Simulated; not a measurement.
# LaH2, a composed functional: a self-consistent calculation at fixed positions

Program: an electronic-structure code (development build), plane waves with its own PAW datasets. The cell is a known structure type with other elements put in, then strained and with its atoms displaced. It was generated, and needn't be a real material.

## Input

Lengths are in Å, energies in eV and positions fractional. Keys for the starting density, mixing and convergence are left out.

```yaml
crystal:
  lattice:
    - [0.00321, 2.620848, 2.660476]
    - [2.650845, -0.025858, 2.689543]
    - [2.660234, 2.659304, -0.035247]
  atoms:
    - { symbol: La, position: [0.995644, 0.011367, 0.007292] }
    - { symbol: H, position: [0.256419, 0.236181, 0.274842] }
    - { symbol: H, position: [0.764421, 0.747196, 0.716727] }
kpoints:
  mp_grid: { grid: [6, 6, 6], shift: [0.0, 0.0, 0.0] }
magnetization:
  spin_polarized: false
scf:
  occupations: { method: fermi_dirac }
  lower_state_search: "off"
hamiltonian:
  pseudopotentials: { kind: paw }
  xc: { exchange: { rpw86: 0.19, b88: 0.81 }, correlation: lda }
basis:
  ecutwfc: 420
```

## Result

- Free energy: -6380.1379 eV per cell, -2126.7126 eV per atom (its zero depends on the PAW datasets)
- Energy extrapolated to zero smearing: -6380.1273 eV per cell
- Valence electrons: 13
- k-points at the start of the run: 112
- Spin: not polarised

Electrons near each atom are the smooth valence density's integral over a sphere (radii in Å: La 1.40, H 0.66). The spheres may overlap, only waves up to 11 Å⁻¹ are summed, and the values aren't ionic charges.

| Atom | Electrons |
|---|---|
| La 1 | 8.33 |
| H 2 | 0.76 |
| H 3 | 0.76 |

Long-wave Fourier components of the smooth valence density, as its integral over the cell times exp(-iG·r), in electrons:

| h k l | d, Å | Re | Im |
|---|---|---|---|
| 0 0 1 | 3.111 | 3.97 | -0.20 |
| 0 1 0 | 3.096 | 4.30 | -0.29 |
| 1 1 1 | 3.057 | 4.35 | -0.36 |
| 1 0 0 | 3.051 | 4.19 | 0.10 |
| 1 1 0 | 2.692 | 1.82 | -0.13 |
| 0 1 1 | 2.654 | 1.75 | -0.50 |
| 1 0 1 | 2.652 | 1.76 | 0.00 |
| 0 1 -1 | 1.913 | 2.22 | -0.01 |
| 1 0 -1 | 1.892 | 2.14 | -0.01 |
| 1 2 1 | 1.888 | 2.12 | -0.12 |
| 1 1 2 | 1.881 | 2.06 | -0.11 |
| 1 -1 0 | 1.872 | 2.06 | -0.01 |
| 2 1 1 | 1.867 | 2.05 | -0.12 |
| 1 1 -1 | 1.632 | 0.61 | 0.00 |

This state isn't known to be the ground state.
